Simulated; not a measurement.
# Cs2Ag6Se4, revPBE: a self-consistent calculation at fixed positions

Program: an electronic-structure code (development build), plane waves with its own PAW datasets. The cell is strained, with displaced atoms. It was generated, and needn't be a real material.

## Input

Lengths are in Å, energies in eV and positions fractional. Keys for the starting density, mixing and convergence are left out.

```yaml
crystal:
  lattice:
    - [-0.025483, 4.286764, -0.062174]
    - [8.442275, -2.191416, 0.137481]
    - [3.41512, 0.0975, -8.385471]
  atoms:
    - { symbol: Cs, position: [0.083052, 0.239281, 0.94581] }
    - { symbol: Cs, position: [0.794174, 0.752303, 0.04507] }
    - { symbol: Ag, position: [0.595763, 0.208929, 0.354445] }
    - { symbol: Ag, position: [0.430387, 0.815741, 0.618774] }
    - { symbol: Se, position: [0.581714, 0.025169, 0.764764] }
    - { symbol: Se, position: [0.42473, 0.929508, 0.19397] }
    - { symbol: Ag, position: [0.062024, 0.15339, 0.645125] }
    - { symbol: Ag, position: [0.921297, 0.859626, 0.405778] }
    - { symbol: Se, position: [0.188614, 0.360019, 0.335235] }
    - { symbol: Se, position: [0.878745, 0.621168, 0.663452] }
    - { symbol: Ag, position: [0.721244, 0.362545, 0.537005] }
    - { symbol: Ag, position: [0.338765, 0.627553, 0.444089] }
kpoints:
  mp_grid: { grid: [5, 3, 2], shift: [0.5, 0.5, 0.5] }
magnetization:
  spin_polarized: false
scf:
  occupations: { method: fermi_dirac }
  lower_state_search: "off"
hamiltonian:
  pseudopotentials: { kind: paw }
  xc: revpbe
basis:
  ecutwfc: 420
```

## Result

- Free energy: -78827.1903 eV per cell, -6568.9325 eV per atom (its zero depends on the PAW datasets)
- Energy extrapolated to zero smearing: -78827.1888 eV per cell
- Valence electrons: 196
- k-points at the start of the run: 15
- Spin: not polarised

Electrons near each atom are the smooth valence density's integral over a sphere (radii in Å: Cs 1.40, Ag 1.40, Se 1.40). The spheres may overlap, only waves up to 11 Å⁻¹ are summed, and the values aren't ionic charges.

| Atom | Electrons |
|---|---|
| Cs 1 | 6.73 |
| Cs 2 | 6.76 |
| Ag 3 | 18.21 |
| Ag 4 | 18.21 |
| Se 5 | 15.48 |
| Se 6 | 15.05 |
| Ag 7 | 18.47 |
| Ag 8 | 18.15 |
| Se 9 | 15.19 |
| Se 10 | 15.13 |
| Ag 11 | 18.20 |
| Ag 12 | 18.11 |

Long-wave Fourier components of the smooth valence density, as the integral over the cell of the density times exp(-iG·r), in electrons:

| h k l | d, Å | Re | Im |
|---|---|---|---|
| 0 0 1 | 8.425 | -78.6 | 1.28 |
| 0 1 0 | 7.846 | 17.9 | 0.44 |
| 0 1 1 | 7.204 | 12.4 | 5.51 |
| 0 1 -1 | 4.915 | 19.1 | -5.12 |
| 0 1 2 | 4.452 | -9.50 | 1.03 |
| 0 0 2 | 4.213 | -2.67 | -3.82 |
| 0 2 1 | 4.191 | 52.8 | 2.63 |
| 1 -1 0 | 4.157 | -21.5 | 11.0 |
| 1 0 0 | 4.112 | -12.7 | 5.30 |
| 0 2 0 | 3.923 | -24.5 | 9.23 |
| 1 0 1 | 3.888 | -14.6 | 7.33 |
| 1 -1 -1 | 3.835 | 8.82 | 3.02 |
| 1 -1 1 | 3.629 | 4.32 | -3.70 |
| 0 2 2 | 3.602 | -29.8 | 3.92 |

This state isn't known to be the ground state.
